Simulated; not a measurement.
# Si2S2Zr2, HSE06: a self-consistent calculation at fixed positions

Program: an electronic-structure code (development build), plane waves with its own PAW datasets. The cell is a known structure type with other elements put in, then strained and with its atoms displaced. It was generated, and needn't be a real material.

## Input

Lengths are in Å, energies in eV and positions fractional. Keys for the starting density, mixing and convergence are left out.

```yaml
crystal:
  lattice:
    - [3.343203, 0.034285, -0.014111]
    - [0.034285, 3.532793, 0.007529]
    - [-0.032071, 0.017111, 7.683196]
  atoms:
    - { symbol: Si, position: [0.996418, 0.023875, 0.993274] }
    - { symbol: Si, position: [0.495138, 0.527766, 0.015112] }
    - { symbol: S, position: [0.117261, 0.506684, 0.603521] }
    - { symbol: S, position: [0.577855, 0.086855, 0.379954] }
    - { symbol: Zr, position: [0.951837, 0.499382, 0.270371] }
    - { symbol: Zr, position: [0.495838, 0.930933, 0.73445] }
kpoints:
  mp_grid: { grid: [4, 3, 2], shift: [0, 0, 0] }
magnetization:
  spin_polarized: false
scf:
  occupations: { method: fermi_dirac, width: 0.0476 }
hamiltonian:
  pseudopotentials: { kind: paw }
  xc: hse06
basis:
  ecutwfc: 420
```

## Result

The hybrid ran on the mesh above. Its free energy and density were then corrected to a 5×5×3 mesh, by adding the change that a PBE run showed between the two meshes.

- Free energy: -11453.6649 eV per cell, -1908.9441 eV per atom (its zero depends on the PAW datasets)
- Valence electrons: 44
- k-points at the start of the run: 14
- Spin: not polarised

Electrons near each atom are the smooth valence density's integral over a sphere (radii in Å: Si 1.40, S 1.32, Zr 1.40). The spheres may overlap, only waves up to 11 Å⁻¹ are summed, and the values aren't ionic charges.

| Atom | Electrons |
|---|---|
| Si 1 | 3.92 |
| Si 2 | 3.98 |
| S 3 | 5.75 |
| S 4 | 5.86 |
| Zr 5 | 10.67 |
| Zr 6 | 10.45 |

Long-wave Fourier components of the smooth valence density, as its integral over the cell times exp(-iG·r), in electrons:

| h k l | d, Å | Re | Im |
|---|---|---|---|
| 0 0 1 | 7.683 | -3.78 | -0.57 |
| 0 0 2 | 3.841 | -9.90 | 0.39 |
| 0 1 0 | 3.532 | -1.17 | 1.40 |
| 1 0 0 | 3.343 | -0.72 | 1.18 |
| 0 1 1 | 3.215 | -3.12 | 9.68 |
| 0 1 -1 | 3.204 | 4.65 | -7.97 |
| 1 0 -1 | 3.075 | -4.08 | 9.09 |
| 1 0 1 | 3.056 | 4.05 | -8.38 |
| 0 1 2 | 2.606 | 1.62 | -0.17 |
| 0 1 -2 | 2.594 | -1.62 | -3.80 |
| 0 0 3 | 2.561 | 6.18 | 0.11 |
| 1 0 -2 | 2.532 | 3.15 | -0.70 |
| 1 0 2 | 2.511 | -2.03 | -2.27 |
| 1 1 0 | 2.452 | -9.35 | -0.81 |

This state isn't known to be the ground state.
